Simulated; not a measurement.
# Tm2B2O6Mg, r2SCAN: a self-consistent calculation at fixed positions

Program: an electronic-structure code (development build), plane waves with its own PAW datasets. The cell is a known structure type with other elements put in, then strained and with its atoms displaced. It was generated, and needn't be a real material.

## Input

Lengths are in Å, energies in eV and positions fractional. Keys for the starting density, mixing and convergence are left out.

```yaml
crystal:
  lattice:
    - [2.497328, 4.319735, -0.016048]
    - [-2.531158, 4.339266, 0.003457]
    - [-0.008825, -2.893826, 5.148291]
  atoms:
    - { symbol: Tm, position: [0.241588, 0.230722, 0.681742] }
    - { symbol: Tm, position: [0.757749, 0.780636, 0.31413] }
    - { symbol: B, position: [0.413778, 0.388682, 0.233899] }
    - { symbol: B, position: [0.597322, 0.587628, 0.781114] }
    - { symbol: O, position: [0.249305, 0.686292, 0.199954] }
    - { symbol: O, position: [0.250417, 0.228292, 0.212381] }
    - { symbol: O, position: [0.728832, 0.253157, 0.228117] }
    - { symbol: O, position: [0.738236, 0.299926, 0.806027] }
    - { symbol: O, position: [0.311684, 0.748903, 0.762786] }
    - { symbol: O, position: [0.711994, 0.737223, 0.761908] }
    - { symbol: Mg, position: [0.017247, 0.980363, 0.021777] }
kpoints:
  mp_grid: { grid: [4, 4, 4], shift: [0.0, 0.0, 0.5] }
magnetization:
  spin_polarized: false
scf:
  occupations: { method: fermi_dirac, width: 0.1133 }
  lower_state_search: standard
hamiltonian:
  pseudopotentials: { kind: paw }
  xc: r2scan
basis:
  ecutwfc: 500
```

## Result

- Free energy: -31508.1792 eV per cell, -2864.3799 eV per atom (its zero depends on the PAW datasets)
- Energy extrapolated to zero smearing: -31507.8320 eV per cell
- Valence electrons: 98
- k-points at the start of the run: 32
- Spin: not polarised

Electrons near each atom are the smooth valence density's integral over a sphere (radii in Å: Tm 1.40, B 1.15, O 0.95, Mg 1.40). The spheres may overlap, only waves up to 11 Å⁻¹ are summed, and the values aren't ionic charges.

| Atom | Electrons |
|---|---|
| Tm 1 | 20.93 |
| Tm 2 | 20.95 |
| B 3 | 5.64 |
| B 4 | 7.48 |
| O 5 | 6.00 |
| O 6 | 6.01 |
| O 7 | 5.97 |
| O 8 | 6.01 |
| O 9 | 6.10 |
| O 10 | 6.12 |
| Mg 11 | 10.81 |

Long-wave Fourier components of the smooth valence density, as its integral over the cell times exp(-iG·r), in electrons:

| h k l | d, Å | Re | Im |
|---|---|---|---|
| 0 0 1 | 5.144 | -0.21 | -1.20 |
| 0 1 0 | 4.204 | 7.38 | 0.51 |
| 1 1 -1 | 4.172 | 8.68 | 0.44 |
| 1 0 0 | 4.163 | 2.62 | -0.54 |
| 1 0 -1 | 3.792 | -14.7 | 3.14 |
| 0 1 -1 | 3.789 | -15.2 | 3.21 |
| 1 1 0 | 3.771 | -16.2 | -1.53 |
| 0 1 1 | 2.898 | 21.0 | -2.50 |
| 1 1 -2 | 2.885 | 21.7 | 1.57 |
| 1 0 1 | 2.870 | 24.1 | -3.96 |
| 0 0 2 | 2.572 | -37.2 | -3.62 |
| 1 0 -2 | 2.524 | 37.3 | 0.87 |
| 1 -1 0 | 2.514 | 29.2 | 0.42 |
| 0 1 -2 | 2.513 | 27.2 | 1.18 |

This state isn't known to be the ground state.
